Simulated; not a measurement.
# RbCaS3, PBE: a self-consistent calculation at fixed positions

Program: an electronic-structure code (development build), plane waves with its own PAW datasets. The cell is a known structure type with other elements put in, then strained and with its atoms displaced. It was generated, and needn't be a real material.

## Input

Lengths are in Å, energies in eV and positions fractional. Keys for the starting density, mixing and convergence are left out.

```yaml
crystal:
  lattice:
    - [5.029506, 0.000255, -0.075183]
    - [0.000255, 5.233025, 0.044869]
    - [-0.075183, 0.044869, 5.178534]
  atoms:
    - { symbol: Rb, position: [0.978166, 0.994876, 0.989748] }
    - { symbol: Ca, position: [0.51418, 0.509175, 0.488682] }
    - { symbol: S, position: [0.993171, 0.482338, 0.508277] }
    - { symbol: S, position: [0.523694, 0.017162, 0.48966] }
    - { symbol: S, position: [0.484646, 0.514961, 0.005814] }
kpoints:
  mp_grid: { grid: [4, 4, 4], shift: [0.5, 0.0, 0.0] }
magnetization:
  spin_polarized: false
scf:
  occupations: { method: fermi_dirac }
  lower_state_search: "off"
hamiltonian:
  pseudopotentials: { kind: paw }
  xc: pbe
basis:
  ecutwfc: 420
```

## Result

- Free energy: -7792.8035 eV per cell, -1558.5607 eV per atom (its zero depends on the PAW datasets)
- Energy extrapolated to zero smearing: -7792.6778 eV per cell
- Valence electrons: 37
- k-points at the start of the run: 32
- Spin: not polarised

Electrons near each atom are the smooth valence density's integral over a sphere (radii in Å: Rb 1.40, Ca 1.40, S 1.32). The spheres may overlap, only waves up to 11 Å⁻¹ are summed, and the values aren't ionic charges.

| Atom | Electrons |
|---|---|
| Rb 1 | 7.45 |
| Ca 2 | 8.88 |
| S 3 | 5.14 |
| S 4 | 5.10 |
| S 5 | 5.11 |

Long-wave Fourier components of the smooth valence density, as its integral over the cell times exp(-iG·r), in electrons:

| h k l | d, Å | Re | Im |
|---|---|---|---|
| 0 1 0 | 5.232 | -5.88 | 0.09 |
| 0 0 1 | 5.176 | -5.85 | -0.37 |
| 1 0 0 | 5.028 | -5.79 | 2.03 |
| 0 1 1 | 3.712 | 8.37 | 1.43 |
| 1 0 -1 | 3.661 | 8.17 | -2.21 |
| 0 1 -1 | 3.649 | 8.22 | 0.34 |
| 1 1 0 | 3.626 | 8.23 | 0.26 |
| 1 -1 0 | 3.624 | 8.16 | 1.34 |
| 1 0 1 | 3.555 | 8.01 | 0.44 |
| 1 -1 -1 | 3.016 | 6.26 | 1.04 |
| 1 1 -1 | 2.983 | 6.11 | 1.47 |
| 1 1 1 | 2.957 | 5.92 | 1.05 |
| 1 -1 1 | 2.924 | 5.80 | 0.61 |
| 0 2 0 | 2.616 | 14.1 | -0.71 |

This state isn't known to be the ground state.
